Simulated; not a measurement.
# GeZr, a composed functional: a self-consistent calculation at fixed positions

Program: an electronic-structure code (development build), plane waves with its own PAW datasets. The system is an isolated atom, molecule or cluster in a periodic box.

## Input

Lengths are in Å, energies in eV and positions fractional. Keys for the starting density, mixing and convergence are left out.

```yaml
crystal:
  lattice:
    - [14.082053, 0.0, 0.0]
    - [0.0, 11.011808, 0.0]
    - [0.0, 0.0, 10.78343]
  atoms:
    - { symbol: Ge, position: [0.786586, 0.780051, 0.568118] }
    - { symbol: Zr, position: [0.961941, 0.993649, 0.355415] }
kpoints:
  mp_grid: { grid: [1, 1, 1], shift: [0.0, 0.0, 0.0] }
magnetization:
  spin_polarized: false
scf:
  occupations: { method: fermi_dirac, width: 0.0243 }
  lower_state_search: "off"
hamiltonian:
  pseudopotentials: { kind: paw }
  xc: { exchange: r2scan, correlation: pbe }
basis:
  ecutwfc: 500
```

## Result

- Free energy: -8485.0249 eV per cell, -4242.5124 eV per atom (its zero depends on the PAW datasets)
- Energy extrapolated to zero smearing: -8484.9915 eV per cell
- Valence electrons: 26
- k-points at the start of the run: 1
- Spin: not polarised

Electrons near each atom are the smooth valence density's integral over a sphere (radii in Å: Ge 1.40, Zr 1.40). The spheres may overlap, only waves up to 11 Å⁻¹ are summed, and the values aren't ionic charges.

| Atom | Electrons |
|---|---|
| Ge 1 | 12.30 |
| Zr 2 | 9.67 |

Long-wave Fourier components of the smooth valence density, as its integral over the cell times exp(-iG·r), in electrons:

| h k l | d, Å | Re | Im |
|---|---|---|---|
| 1 0 0 | 14.082 | 14.2 | 16.2 |
| 0 1 0 | 11.012 | 13.6 | 13.8 |
| 0 0 1 | 10.783 | -19.1 | -3.10 |
| 1 1 0 | 8.675 | -1.74 | 8.45 |
| 1 -1 0 | 8.675 | 23.7 | 1.53 |
| 1 0 1 | 8.562 | -12.5 | -20.1 |
| 1 0 -1 | 8.562 | -5.90 | -6.37 |
| 0 1 1 | 7.705 | -13.5 | -18.9 |
| 0 1 -1 | 7.705 | -3.78 | -4.83 |
| 2 0 0 | 7.041 | -2.68 | 10.5 |
| 1 1 1 | 6.759 | 4.71 | -18.7 |
| 1 1 -1 | 6.759 | 4.39 | 5.89 |
| 1 -1 1 | 6.759 | -16.1 | -3.00 |
| 1 -1 -1 | 6.759 | -19.3 | 1.62 |

This state isn't known to be the ground state.
